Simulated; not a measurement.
# CuSe, PBE +U: a self-consistent calculation at fixed positions

Program: an electronic-structure code (development build), plane waves with its own PAW datasets. The cell is a known structure type with other elements put in, at an estimated volume. It was generated, and needn't be a real material.

## Input

Lengths are in Å, energies in eV and positions fractional. Keys for the starting density, mixing and convergence are left out.

```yaml
crystal:
  lattice:
    - [0.0, 2.62190512, 2.62190512]
    - [2.62190512, 0.0, 2.62190512]
    - [2.62190512, 2.62190512, 0.0]
  atoms:
    - { symbol: Cu, position: [0.0, 0.0, 0.0], spin: 1.0 }
    - { symbol: Se, position: [0.5, 0.5, 0.5] }
kpoints:
  mp_grid: { grid: [6, 6, 6], shift: [0.0, 0.0, 0.0] }
magnetization:
  spin_polarized: true
scf:
  occupations: { method: fermi_dirac }
hamiltonian:
  pseudopotentials: { kind: paw }
  xc: pbe
  hubbard:
    projectors: all-electron-ortho-atomic
    sites: [{ species: Cu, l: d, u_eff: 4.46 }]
basis:
  ecutwfc: 420
```

## Result

- Free energy: -12093.7616 eV per cell, -6046.8808 eV per atom (its zero depends on the PAW datasets)
- Energy extrapolated to zero smearing: -12093.7391 eV per cell
- Valence electrons: 35
- k-points at the start of the run: 16
- Spin: collinear, with every site's spin moment under 0.01 μB

Electrons near each atom are the smooth valence density's integral over a sphere (radii in Å: Cu 1.40, Se 1.40). The spheres may overlap, only waves up to 11 Å⁻¹ are summed, and the values aren't ionic charges.

| Atom | Electrons |
|---|---|
| Cu 1 | 18.54 |
| Se 2 | 15.02 |

Eigenvalues of the Hubbard occupation matrices (spin up; spin down):

- Cu 1 3d: 0.95 0.95 1.00 1.00 1.00; 0.95 0.95 1.00 1.00 1.00

Long-wave Fourier components of the smooth valence density, as the integral over the cell of the density times exp(-iG·r), in electrons:

| h k l | d, Å | Re | Im |
|---|---|---|---|
| 0 0 1 | 3.027 | 3.73 | 0.00 |
| 0 1 0 | 3.027 | 3.73 | 0.00 |
| 1 0 0 | 3.027 | 3.73 | 0.00 |
| 1 1 1 | 3.027 | 3.73 | 0.00 |
| 0 1 1 | 2.622 | 23.5 | 0.00 |
| 1 0 1 | 2.622 | 23.5 | 0.00 |
| 1 1 0 | 2.622 | 23.5 | 0.00 |
| 1 1 2 | 1.854 | 17.9 | 0.00 |
| 1 -1 0 | 1.854 | 17.9 | 0.00 |
| 0 1 -1 | 1.854 | 17.9 | 0.00 |
| 1 0 -1 | 1.854 | 17.9 | 0.00 |
| 1 2 1 | 1.854 | 17.9 | 0.00 |
| 2 1 1 | 1.854 | 17.9 | 0.00 |
| 0 2 1 | 1.581 | 3.19 | 0.00 |

This state isn't known to be the ground state.
